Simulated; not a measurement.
# Rb2O6N2, r2SCAN: a self-consistent calculation at fixed positions

Program: an electronic-structure code (development build), plane waves with its own PAW datasets. The cell is strained, with displaced atoms. It was generated, and needn't be a real material.

## Input

Lengths are in Å, energies in eV and positions fractional. Keys for the starting density, mixing and convergence are left out.

```yaml
crystal:
  lattice:
    - [5.584168, 0.020971, 0.002568]
    - [0.019172, 5.270846, 0.004263]
    - [0.002174, 0.003948, 4.745301]
  atoms:
    - { symbol: Rb, position: [0.995984, 0.499578, 0.599315] }
    - { symbol: Rb, position: [0.503738, 0.000511, 0.399014] }
    - { symbol: O, position: [0.000132, 0.996254, 0.262153] }
    - { symbol: O, position: [0.497072, 0.506569, 0.738236] }
    - { symbol: O, position: [0.189893, 0.995057, 0.870368] }
    - { symbol: O, position: [0.808145, 0.00365, 0.875815] }
    - { symbol: O, position: [0.688021, 0.496291, 0.125123] }
    - { symbol: O, position: [0.318425, 0.496536, 0.132078] }
    - { symbol: "N", position: [0.998758, 0.011559, 0.99459] }
    - { symbol: "N", position: [0.498052, 0.499298, 0.994872] }
kpoints:
  mp_grid: { grid: [3, 4, 4], shift: [0.0, 0.0, 0.5] }
magnetization:
  spin_polarized: false
scf:
  occupations: { method: fermi_dirac, width: 0.0104 }
  lower_state_search: "off"
hamiltonian:
  pseudopotentials: { kind: paw }
  xc: r2scan
basis:
  ecutwfc: 500
```

## Result

- Free energy: -10731.5589 eV per cell, -1073.1559 eV per atom (its zero depends on the PAW datasets)
- Energy extrapolated to zero smearing: -10731.5589 eV per cell
- Valence electrons: 64
- k-points at the start of the run: 24
- Spin: not polarised

Electrons near each atom are the smooth valence density's integral over a sphere (radii in Å: Rb 1.40, O 0.95, N 1.02). The spheres may overlap, only waves up to 11 Å⁻¹ are summed, and the values aren't ionic charges.

| Atom | Electrons |
|---|---|
| Rb 1 | 7.48 |
| Rb 2 | 7.48 |
| O 3 | 5.98 |
| O 4 | 6.10 |
| O 5 | 6.08 |
| O 6 | 6.12 |
| O 7 | 6.08 |
| O 8 | 6.15 |
| N 9 | 6.98 |
| N 10 | 7.21 |

Long-wave Fourier components of the smooth valence density, as the integral over the cell of the density times exp(-iG·r), in electrons:

| h k l | d, Å | Re | Im |
|---|---|---|---|
| 1 0 0 | 5.584 | -0.38 | 0.33 |
| 0 1 0 | 5.271 | -0.02 | -0.20 |
| 0 0 1 | 4.745 | 11.5 | 0.07 |
| 1 1 0 | 3.847 | 14.1 | -0.14 |
| 1 -1 0 | 3.819 | 13.5 | 0.28 |
| 1 0 1 | 3.618 | -0.13 | 1.75 |
| 1 0 -1 | 3.614 | -0.35 | -1.50 |
| 0 1 1 | 3.530 | -0.21 | -2.04 |
| 0 1 -1 | 3.524 | 0.32 | 1.29 |
| 1 1 1 | 2.991 | 17.0 | -0.01 |
| 1 1 -1 | 2.986 | 15.9 | -0.25 |
| 1 -1 -1 | 2.976 | 16.3 | 0.31 |
| 1 -1 1 | 2.974 | 15.9 | -0.09 |
| 2 0 0 | 2.792 | 9.07 | 0.41 |

This state isn't known to be the ground state.
